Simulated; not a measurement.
# LiRuF6, r2SCAN: a self-consistent calculation at fixed positions

Program: an electronic-structure code (development build), plane waves with its own PAW datasets. The cell is a known structure type with other elements put in, then strained and with its atoms displaced. It was generated, and needn't be a real material.

## Input

Lengths are in Å, energies in eV and positions fractional. Keys for the starting density, mixing and convergence are left out.

```yaml
crystal:
  lattice:
    - [2.554358, 4.466283, -0.00517]
    - [-2.533193, 4.454064, 0.031008]
    - [-0.039626, -2.960019, 4.576641]
  atoms:
    - { symbol: Li, position: [0.529908, 0.483825, 0.497552] }
    - { symbol: Ru, position: [0.983724, 0.024035, 0.991447] }
    - { symbol: F, position: [0.228017, 0.897961, 0.755827] }
    - { symbol: F, position: [0.657948, 0.246293, 0.782192] }
    - { symbol: F, position: [0.879627, 0.630981, 0.764974] }
    - { symbol: F, position: [0.737427, 0.12327, 0.236582] }
    - { symbol: F, position: [0.390284, 0.744017, 0.221904] }
    - { symbol: F, position: [0.11177, 0.370544, 0.247193] }
kpoints:
  mp_grid: { grid: [4, 4, 4], shift: [0.5, 0.0, 0.0] }
magnetization:
  spin_polarized: false
scf:
  occupations: { method: fermi_dirac, width: 0.0108 }
  lower_state_search: "off"
hamiltonian:
  pseudopotentials: { kind: paw }
  xc: r2scan
basis:
  ecutwfc: 500
```

## Result

- Free energy: -10953.0331 eV per cell, -1369.1291 eV per atom (its zero depends on the PAW datasets)
- Energy extrapolated to zero smearing: -10953.0284 eV per cell
- Valence electrons: 61
- k-points at the start of the run: 32
- Spin: not polarised

Electrons near each atom are the smooth valence density's integral over a sphere (radii in Å: Li 1.40, Ru 1.40, F 0.96). The spheres may overlap, only waves up to 11 Å⁻¹ are summed, and the values aren't ionic charges.

| Atom | Electrons |
|---|---|
| Li 1 | 3.29 |
| Ru 2 | 16.04 |
| F 3 | 6.69 |
| F 4 | 6.83 |
| F 5 | 6.67 |
| F 6 | 6.68 |
| F 7 | 6.66 |
| F 8 | 6.69 |

Long-wave Fourier components of the smooth valence density, as the integral over the cell of the density times exp(-iG·r), in electrons:

| h k l | d, Å | Re | Im |
|---|---|---|---|
| 0 0 1 | 4.585 | 13.8 | 0.46 |
| 1 1 -1 | 4.235 | 10.9 | -2.03 |
| 0 1 0 | 4.218 | 10.2 | -2.43 |
| 1 0 0 | 4.204 | 11.0 | 3.09 |
| 1 1 0 | 3.752 | 17.8 | -1.77 |
| 1 0 -1 | 3.739 | 16.5 | -1.47 |
| 0 1 -1 | 3.687 | 17.4 | -2.96 |
| 0 1 1 | 2.732 | 6.14 | 0.15 |
| 1 1 -2 | 2.716 | 7.89 | -0.04 |
| 1 0 1 | 2.704 | 5.17 | 3.94 |
| 2 1 -1 | 2.572 | -4.61 | -1.86 |
| 1 2 -1 | 2.562 | -4.69 | -1.94 |
| 1 -1 0 | 2.544 | -4.11 | 1.78 |
| 1 1 1 | 2.348 | 6.78 | 1.26 |

This state isn't known to be the ground state.
